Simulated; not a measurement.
# Sb8Pd4Nd4, PBE: a self-consistent calculation at fixed positions

Program: an electronic-structure code (development build), plane waves with its own PAW datasets. The cell is strained, with displaced atoms. It was generated, and needn't be a real material.

## Input

Lengths are in Å, energies in eV and positions fractional. Keys for the starting density, mixing and convergence are left out.

```yaml
crystal:
  lattice:
    - [8.910071, 0.000256, -0.00016]
    - [0.000128, 4.45537, -0.000131]
    - [4.45486, -0.000157, 9.735982]
  atoms:
    - { symbol: Sb, position: [0.105445, 0.25003, 0.497233] }
    - { symbol: Sb, position: [0.620592, 0.30353, 0.490193] }
    - { symbol: Sb, position: [0.396736, 0.760829, 0.474101] }
    - { symbol: Sb, position: [0.895844, 0.725182, 0.510702] }
    - { symbol: Pd, position: [0.409672, 0.152134, 0.979441], spin: 1.0 }
    - { symbol: Pd, position: [0.888179, 0.247294, 0.006832], spin: -1.0 }
    - { symbol: Pd, position: [0.136561, 0.735095, 0.009835], spin: 1.0 }
    - { symbol: Pd, position: [0.638429, 0.770159, 0.983644], spin: -1.0 }
    - { symbol: Nd, position: [0.481656, 0.219734, 0.263684], spin: 3.0 }
    - { symbol: Nd, position: [0.99312, 0.201701, 0.266486], spin: -3.0 }
    - { symbol: Nd, position: [0.000771, 0.758836, 0.736171], spin: 3.0 }
    - { symbol: Nd, position: [0.540053, 0.702277, 0.724637], spin: -3.0 }
    - { symbol: Sb, position: [0.283734, 0.286945, 0.662974] }
    - { symbol: Sb, position: [0.82082, 0.250699, 0.621265] }
    - { symbol: Sb, position: [0.15105, 0.704792, 0.352465] }
    - { symbol: Sb, position: [0.716856, 0.802083, 0.33701] }
kpoints:
  mp_grid: { grid: [3, 4, 2], shift: [0.0, 0.0, 0.5] }
magnetization:
  spin_polarized: true
scf:
  occupations: { method: fermi_dirac }
hamiltonian:
  pseudopotentials: { kind: paw }
  xc: pbe
basis:
  ecutwfc: 420
```

## Result

- Free energy: -109075.4653 eV per cell, -6817.2166 eV per atom (its zero depends on the PAW datasets)
- Energy extrapolated to zero smearing: -109075.0944 eV per cell
- Valence electrons: 248
- k-points at the start of the run: 12
- Spin: collinear

Electrons near each atom are the smooth valence density's integral over a sphere (radii in Å: Sb 1.40, Pd 1.40, Nd 1.40). The spheres may overlap, only waves up to 11 Å⁻¹ are summed, and the values aren't ionic charges. The spin moments are the program's own, from other spheres that don't overlap.

| Atom | Electrons | Spin moment, μB |
|---|---|---|
| Sb 1 | 13.89 | -0.01 |
| Sb 2 | 13.60 | 0.01 |
| Sb 3 | 13.48 | 0.01 |
| Sb 4 | 14.19 | 0.01 |
| Pd 5 | 17.02 | 0.02 |
| Pd 6 | 16.95 | -0.01 |
| Pd 7 | 16.95 | 0.03 |
| Pd 8 | 17.02 | -0.01 |
| Nd 9 | 11.64 | 3.31 |
| Nd 10 | 11.77 | -3.26 |
| Nd 11 | 11.67 | 3.32 |
| Nd 12 | 11.67 | -3.32 |
| Sb 13 | 13.26 | -0.01 |
| Sb 14 | 13.92 | 0.00 |
| Sb 15 | 13.87 | 0.00 |
| Sb 16 | 13.46 | 0.01 |

Long-wave Fourier components of the smooth valence density, as its integral over the cell times exp(-iG·r), in electrons:

| h k l | d, Å | Re | Im |
|---|---|---|---|
| 0 0 1 | 9.736 | -26.3 | -1.91 |
| 1 0 0 | 8.102 | 8.27 | 6.39 |
| 1 0 1 | 8.102 | -7.77 | -5.02 |
| 1 0 -1 | 5.246 | -6.59 | 1.48 |
| 1 0 2 | 5.246 | 2.40 | -4.83 |
| 0 0 2 | 4.868 | 53.6 | 6.39 |
| 0 1 0 | 4.455 | 4.58 | 2.39 |
| 2 0 1 | 4.455 | -6.67 | -2.96 |
| 0 1 -1 | 4.051 | 14.7 | 11.4 |
| 0 1 1 | 4.051 | 14.6 | -4.59 |
| 2 0 0 | 4.051 | 16.9 | -5.00 |
| 2 0 2 | 4.051 | 12.2 | 7.11 |
| 1 1 0 | 3.904 | -7.37 | 1.98 |
| 1 1 1 | 3.904 | -1.48 | -4.64 |

This state isn't known to be the ground state. An open f shell has many self-consistent states, and a run often ends in a higher one.
